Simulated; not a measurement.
# Se4Sb2Tl2, PBE: a self-consistent calculation at fixed positions

Program: an electronic-structure code (development build), plane waves with its own PAW datasets. The cell is strained, with displaced atoms. It was generated, and needn't be a real material.

## Input

Lengths are in Å, energies in eV and positions fractional. Keys for the starting density, mixing and convergence are left out.

```yaml
crystal:
  lattice:
    - [4.215271, 0.026324, -0.041776]
    - [0.028339, 4.636279, 0.014916]
    - [-0.11993, 0.039776, 12.040289]
  atoms:
    - { symbol: Se, position: [0.017909, 0.516003, 0.263257] }
    - { symbol: Se, position: [0.555456, 0.506644, 0.753263] }
    - { symbol: Se, position: [0.018304, 0.485596, 0.740514] }
    - { symbol: Se, position: [0.518732, 0.491786, 0.238176] }
    - { symbol: Sb, position: [0.020793, 0.022604, 0.999611] }
    - { symbol: Sb, position: [0.525226, 0.009586, 0.500185] }
    - { symbol: Tl, position: [0.488883, 0.456093, 0.985475] }
    - { symbol: Tl, position: [0.012303, 0.484966, 0.506985] }
kpoints:
  mp_grid: { grid: [4, 4, 2], shift: [0.0, 0.5, 0.0] }
magnetization:
  spin_polarized: false
scf:
  occupations: { method: fermi_dirac }
  lower_state_search: "off"
hamiltonian:
  pseudopotentials: { kind: paw }
  xc: pbe
basis:
  ecutwfc: 420
```

## Result

- Free energy: -57726.2845 eV per cell, -7215.7856 eV per atom (its zero depends on the PAW datasets)
- Energy extrapolated to zero smearing: -57726.1665 eV per cell
- Valence electrons: 120
- k-points at the start of the run: 16
- Spin: not polarised

Electrons near each atom are the smooth valence density's integral over a sphere (radii in Å: Se 1.40, Sb 1.40, Tl 1.40). The spheres may overlap, only waves up to 11 Å⁻¹ are summed, and the values aren't ionic charges.

| Atom | Electrons |
|---|---|
| Se 1 | 15.47 |
| Se 2 | 15.66 |
| Se 3 | 15.66 |
| Se 4 | 15.46 |
| Sb 5 | 12.96 |
| Sb 6 | 12.94 |
| Tl 7 | 11.29 |
| Tl 8 | 11.28 |

Long-wave Fourier components of the smooth valence density, as its integral over the cell times exp(-iG·r), in electrons:

| h k l | d, Å | Re | Im |
|---|---|---|---|
| 0 0 1 | 12.038 | -0.78 | 1.78 |
| 0 0 2 | 6.019 | -9.66 | 0.19 |
| 0 1 0 | 4.636 | -48.8 | -5.88 |
| 0 1 1 | 4.336 | 2.40 | -3.90 |
| 0 1 -1 | 4.316 | -0.67 | -1.37 |
| 1 0 0 | 4.214 | 0.74 | 1.91 |
| 0 0 3 | 4.013 | 1.54 | 3.21 |
| 1 0 -1 | 4.003 | 3.51 | -2.90 |
| 1 0 1 | 3.953 | -1.85 | -2.38 |
| 0 1 2 | 3.685 | 52.1 | -5.05 |
| 0 1 -2 | 3.661 | 52.1 | -5.09 |
| 1 0 -2 | 3.485 | -0.54 | -3.42 |
| 1 0 2 | 3.420 | -0.23 | -3.79 |
| 1 1 0 | 3.138 | -1.15 | -0.54 |

This state isn't known to be the ground state.
